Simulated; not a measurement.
# NaNbO3, revPBE: a self-consistent calculation at fixed positions

Program: an electronic-structure code (development build), plane waves with its own PAW datasets. The cell is strained, with displaced atoms. It was generated, and needn't be a real material.

## Input

Lengths are in Å, energies in eV and positions fractional. Keys for the starting density, mixing and convergence are left out.

```yaml
crystal:
  lattice:
    - [3.865265, 0.006151, -0.022013]
    - [0.006151, 3.900671, -0.008225]
    - [-0.022013, -0.008225, 3.918369]
  atoms:
    - { symbol: Na, position: [0.010318, 0.998376, 0.009835] }
    - { symbol: Nb, position: [0.503311, 0.499779, 0.499528] }
    - { symbol: O, position: [0.489282, 0.503956, 0.991803] }
    - { symbol: O, position: [0.998199, 0.50075, 0.487665] }
    - { symbol: O, position: [0.500066, 0.997535, 0.520086] }
kpoints:
  mp_grid: { grid: [5, 5, 5], shift: [0.5, 0.0, 0.5] }
magnetization:
  spin_polarized: false
scf:
  occupations: { method: gaussian, width: 0.0646 }
  lower_state_search: "off"
hamiltonian:
  pseudopotentials: { kind: paw }
  xc: revpbe
basis:
  ecutwfc: 420
```

## Result

- Free energy: -7756.3934 eV per cell, -1551.2787 eV per atom (its zero depends on the PAW datasets)
- Energy extrapolated to zero smearing: -7756.3934 eV per cell
- Valence electrons: 40
- k-points at the start of the run: 63
- Spin: not polarised

Electrons near each atom are the smooth valence density's integral over a sphere (radii in Å: Na 1.40, Nb 1.40, O 0.95). The spheres may overlap, only waves up to 11 Å⁻¹ are summed, and the values aren't ionic charges.

| Atom | Electrons |
|---|---|
| Na 1 | 8.23 |
| Nb 2 | 12.35 |
| O 3 | 5.80 |
| O 4 | 5.83 |
| O 5 | 5.81 |

Long-wave Fourier components of the smooth valence density, as the integral over the cell of the density times exp(-iG·r), in electrons:

| h k l | d, Å | Re | Im |
|---|---|---|---|
| 0 0 1 | 3.918 | -6.20 | 0.05 |
| 0 1 0 | 3.901 | -6.21 | 0.30 |
| 1 0 0 | 3.865 | -6.17 | -0.58 |
| 0 1 -1 | 2.770 | 8.20 | -0.17 |
| 1 0 -1 | 2.767 | 8.14 | 0.59 |
| 0 1 1 | 2.759 | 8.16 | 0.36 |
| 1 1 0 | 2.750 | 8.11 | -0.39 |
| 1 -1 0 | 2.741 | 8.07 | -0.23 |
| 1 0 1 | 2.736 | 8.06 | -2.35 |
| 1 1 -1 | 2.263 | 11.8 | 0.36 |
| 1 -1 -1 | 2.252 | 11.8 | 0.35 |
| 1 -1 1 | 2.241 | 11.6 | -0.36 |
| 1 1 1 | 2.239 | 11.7 | -0.35 |
| 0 0 2 | 1.959 | 17.6 | -0.59 |

This state isn't known to be the ground state.
